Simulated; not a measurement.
# Y2Cu4F8, PBE: a self-consistent calculation at fixed positions

Program: an electronic-structure code (development build), plane waves with its own PAW datasets. The cell is disordered. It was generated, and needn't be a real material.

## Input

Lengths are in Å, energies in eV and positions fractional. Keys for the starting density, mixing and convergence are left out.

```yaml
crystal:
  lattice:
    - [5.832868, 0.020785, -1.037664]
    - [-0.148924, 5.64742, 0.059803]
    - [-0.498492, 0.350374, 5.613655]
  atoms:
    - { symbol: "Y", position: [0.645056, 0.806315, 0.894004] }
    - { symbol: "Y", position: [0.188041, 0.146639, 0.566211] }
    - { symbol: Cu, position: [0.362711, 0.13121, 0.113179] }
    - { symbol: Cu, position: [0.728144, 0.347668, 0.594264] }
    - { symbol: Cu, position: [0.91517, 0.347137, 0.069079] }
    - { symbol: Cu, position: [0.81807, 0.776199, 0.441136] }
    - { symbol: F, position: [0.158078, 0.799962, 0.217619] }
    - { symbol: F, position: [0.425379, 0.778857, 0.402338] }
    - { symbol: F, position: [0.409085, 0.532488, 0.57088] }
    - { symbol: F, position: [0.730882, 0.135209, 0.292912] }
    - { symbol: F, position: [0.055606, 0.537692, 0.698602] }
    - { symbol: F, position: [0.519383, 0.566314, 0.264927] }
    - { symbol: F, position: [0.564491, 0.026579, 0.476031] }
    - { symbol: F, position: [0.335801, 0.484633, 0.835804] }
kpoints:
  mp_grid: { grid: [3, 3, 4], shift: [0.5, 0.0, 0.0] }
magnetization:
  spin_polarized: false
scf:
  occupations: { method: fermi_dirac }
  lower_state_search: "off"
hamiltonian:
  pseudopotentials: { kind: paw }
  xc: pbe
basis:
  ecutwfc: 420
```

## Result

- Free energy: -40643.6272 eV per cell, -2903.1162 eV per atom (its zero depends on the PAW datasets)
- Energy extrapolated to zero smearing: -40643.5205 eV per cell
- Valence electrons: 154
- k-points at the start of the run: 19
- Spin: not polarised

Electrons near each atom are the smooth valence density's integral over a sphere (radii in Å: Y 1.40, Cu 1.40, F 0.96). The spheres may overlap, only waves up to 11 Å⁻¹ are summed, and the values aren't ionic charges.

| Atom | Electrons |
|---|---|
| Y 1 | 8.66 |
| Y 2 | 8.70 |
| Cu 3 | 18.29 |
| Cu 4 | 18.54 |
| Cu 5 | 18.19 |
| Cu 6 | 18.46 |
| F 7 | 6.64 |
| F 8 | 6.86 |
| F 9 | 6.77 |
| F 10 | 6.78 |
| F 11 | 6.69 |
| F 12 | 6.73 |
| F 13 | 6.86 |
| F 14 | 6.74 |

Long-wave Fourier components of the smooth valence density, as its integral over the cell times exp(-iG·r), in electrons:

| h k l | d, Å | Re | Im |
|---|---|---|---|
| 1 0 0 | 5.719 | -11.6 | 17.5 |
| 0 1 0 | 5.634 | -8.76 | -11.5 |
| 0 0 1 | 5.437 | -19.7 | -16.0 |
| 1 0 -1 | 4.579 | 7.92 | -24.6 |
| 0 1 1 | 4.059 | 4.26 | -39.9 |
| 1 -1 0 | 4.024 | -9.55 | -4.19 |
| 1 1 0 | 4.004 | -11.2 | -11.5 |
| 0 1 -1 | 3.781 | -3.32 | 2.38 |
| 1 -1 -1 | 3.670 | -2.04 | 1.57 |
| 1 0 1 | 3.511 | 6.29 | -17.2 |
| 1 1 -1 | 3.447 | -7.76 | -16.1 |
| 1 1 1 | 3.039 | -16.9 | -8.59 |
| 1 -1 1 | 2.924 | -17.2 | 4.14 |
| 2 0 0 | 2.860 | -14.7 | 24.3 |

This state isn't known to be the ground state.
